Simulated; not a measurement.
# Pb2Bi2Br2Te4, r2SCAN: a self-consistent calculation at fixed positions

Program: an electronic-structure code (development build), plane waves with its own PAW datasets. The cell is a known structure type with other elements put in, then strained and with its atoms displaced. It was generated, and needn't be a real material.

## Input

Lengths are in Å, energies in eV and positions fractional. Keys for the starting density, mixing and convergence are left out.

```yaml
crystal:
  lattice:
    - [-6.451951, 0.10186, 0.052184]
    - [0.100919, -6.327056, -0.004546]
    - [3.168362, -0.045864, 7.202248]
  atoms:
    - { symbol: Pb, position: [0.420991, 0.763176, 0.767151] }
    - { symbol: Pb, position: [0.57161, 0.2506, 0.21548] }
    - { symbol: Bi, position: [0.105384, 0.766365, 0.188692] }
    - { symbol: Bi, position: [0.890346, 0.239889, 0.830298] }
    - { symbol: Br, position: [0.759475, 0.773576, 0.497398] }
    - { symbol: Br, position: [0.255403, 0.234847, 0.498661] }
    - { symbol: Te, position: [0.775202, 0.976614, 0.997043] }
    - { symbol: Te, position: [0.228582, 0.524388, 0.986943] }
    - { symbol: Te, position: [0.241694, 0.956587, 0.981997] }
    - { symbol: Te, position: [0.725671, 0.481686, 0.997645] }
kpoints:
  mp_grid: { grid: [3, 3, 3], shift: [0.0, 0.0, 0.5] }
magnetization:
  spin_polarized: false
scf:
  occupations: { method: fermi_dirac }
  lower_state_search: "off"
hamiltonian:
  pseudopotentials: { kind: paw }
  xc: r2scan
basis:
  ecutwfc: 500
```

## Result

- Free energy: -82218.7796 eV per cell, -8221.8780 eV per atom (its zero depends on the PAW datasets)
- Energy extrapolated to zero smearing: -82218.7515 eV per cell
- Valence electrons: 136
- k-points at the start of the run: 14
- Spin: not polarised

Electrons near each atom are the smooth valence density's integral over a sphere (radii in Å: Pb 1.40, Bi 1.40, Br 1.40, Te 1.40). The spheres may overlap, only waves up to 11 Å⁻¹ are summed, and the values aren't ionic charges.

| Atom | Electrons |
|---|---|
| Pb 1 | 12.20 |
| Pb 2 | 12.09 |
| Bi 3 | 13.31 |
| Bi 4 | 13.32 |
| Br 5 | 6.02 |
| Br 6 | 6.02 |
| Te 7 | 14.78 |
| Te 8 | 14.54 |
| Te 9 | 14.66 |
| Te 10 | 14.54 |

Long-wave Fourier components of the smooth valence density, as its integral over the cell times exp(-iG·r), in electrons:

| h k l | d, Å | Re | Im |
|---|---|---|---|
| 0 0 1 | 7.228 | 60.0 | 2.68 |
| 0 1 0 | 6.325 | 4.01 | 6.13 |
| 1 0 0 | 5.925 | 1.46 | -0.37 |
| 1 0 -1 | 5.855 | 8.60 | 1.73 |
| 0 1 -1 | 4.762 | 0.32 | 2.53 |
| 0 1 1 | 4.757 | -1.87 | 4.19 |
| 1 -1 0 | 4.389 | -14.4 | -1.99 |
| 1 -1 -1 | 4.359 | 14.7 | 1.25 |
| 1 1 0 | 4.261 | 21.0 | 1.45 |
| 1 1 -1 | 4.237 | -7.66 | 0.54 |
| 1 0 1 | 3.890 | 5.08 | 0.88 |
| 1 0 -2 | 3.831 | 11.4 | -1.24 |
| 0 0 2 | 3.614 | 22.7 | 4.69 |
| 1 -1 1 | 3.343 | -41.1 | -2.39 |

This state isn't known to be the ground state.
